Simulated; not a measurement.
# S2F2B2, r2SCAN: a self-consistent calculation at fixed positions

Program: an electronic-structure code (development build), plane waves with its own PAW datasets. The cell is a known structure type with other elements put in, at an estimated volume. It was generated, and needn't be a real material.

## Input

Lengths are in Å, energies in eV and positions fractional. Keys for the starting density, mixing and convergence are left out.

```yaml
crystal:
  lattice:
    - [3.25096, 0.0, 0.0]
    - [0.0, 3.25096, 0.0]
    - [0.0, 0.0, 5.834869]
  atoms:
    - { symbol: S, position: [0.25, 0.25, 0.6461] }
    - { symbol: S, position: [0.75, 0.75, 0.3539] }
    - { symbol: F, position: [0.75, 0.25, 0.0] }
    - { symbol: F, position: [0.25, 0.75, 0.0] }
    - { symbol: B, position: [0.25, 0.25, 0.22887] }
    - { symbol: B, position: [0.75, 0.75, 0.77113] }
kpoints:
  mp_grid: { grid: [6, 6, 3], shift: [0.5, 0.5, 0.0] }
magnetization:
  spin_polarized: false
scf:
  occupations: { method: fermi_dirac, width: 0.0399 }
  lower_state_search: "off"
hamiltonian:
  pseudopotentials: { kind: paw }
  xc: r2scan
basis:
  ecutwfc: 500
```

## Result

- Free energy: -3733.9156 eV per cell, -622.3193 eV per atom (its zero depends on the PAW datasets)
- Energy extrapolated to zero smearing: -3733.9050 eV per cell
- Valence electrons: 32
- k-points at the start of the run: 12
- Spin: not polarised

Electrons near each atom are the smooth valence density's integral over a sphere (radii in Å: S 1.32, F 0.96, B 1.15). The spheres may overlap, only waves up to 11 Å⁻¹ are summed, and the values aren't ionic charges.

| Atom | Electrons |
|---|---|
| S 1 | 5.23 |
| S 2 | 5.23 |
| F 3 | 6.71 |
| F 4 | 6.71 |
| B 5 | 2.08 |
| B 6 | 2.08 |

Long-wave Fourier components of the smooth valence density, as its integral over the cell times exp(-iG·r), in electrons:

| h k l | d, Å | Re | Im |
|---|---|---|---|
| 0 0 1 | 5.835 | 7.83 | 0.00 |
| 0 0 2 | 2.917 | 7.28 | 0.00 |
| 0 1 1 | 2.840 | 1.70 | 0.00 |
| 0 1 -1 | 2.840 | -1.70 | 0.00 |
| 1 0 1 | 2.840 | 1.70 | 0.00 |
| 1 0 -1 | 2.840 | -1.70 | 0.00 |
| 1 1 0 | 2.299 | 5.36 | 0.00 |
| 1 -1 0 | 2.299 | -5.36 | 0.00 |
| 0 1 2 | 2.171 | -2.23 | 0.00 |
| 0 1 -2 | 2.171 | 2.23 | 0.00 |
| 1 0 2 | 2.171 | -2.23 | 0.00 |
| 1 0 -2 | 2.171 | 2.23 | 0.00 |
| 1 1 1 | 2.139 | 9.91 | 0.00 |
| 1 1 -1 | 2.139 | 9.91 | 0.00 |

This state isn't known to be the ground state.
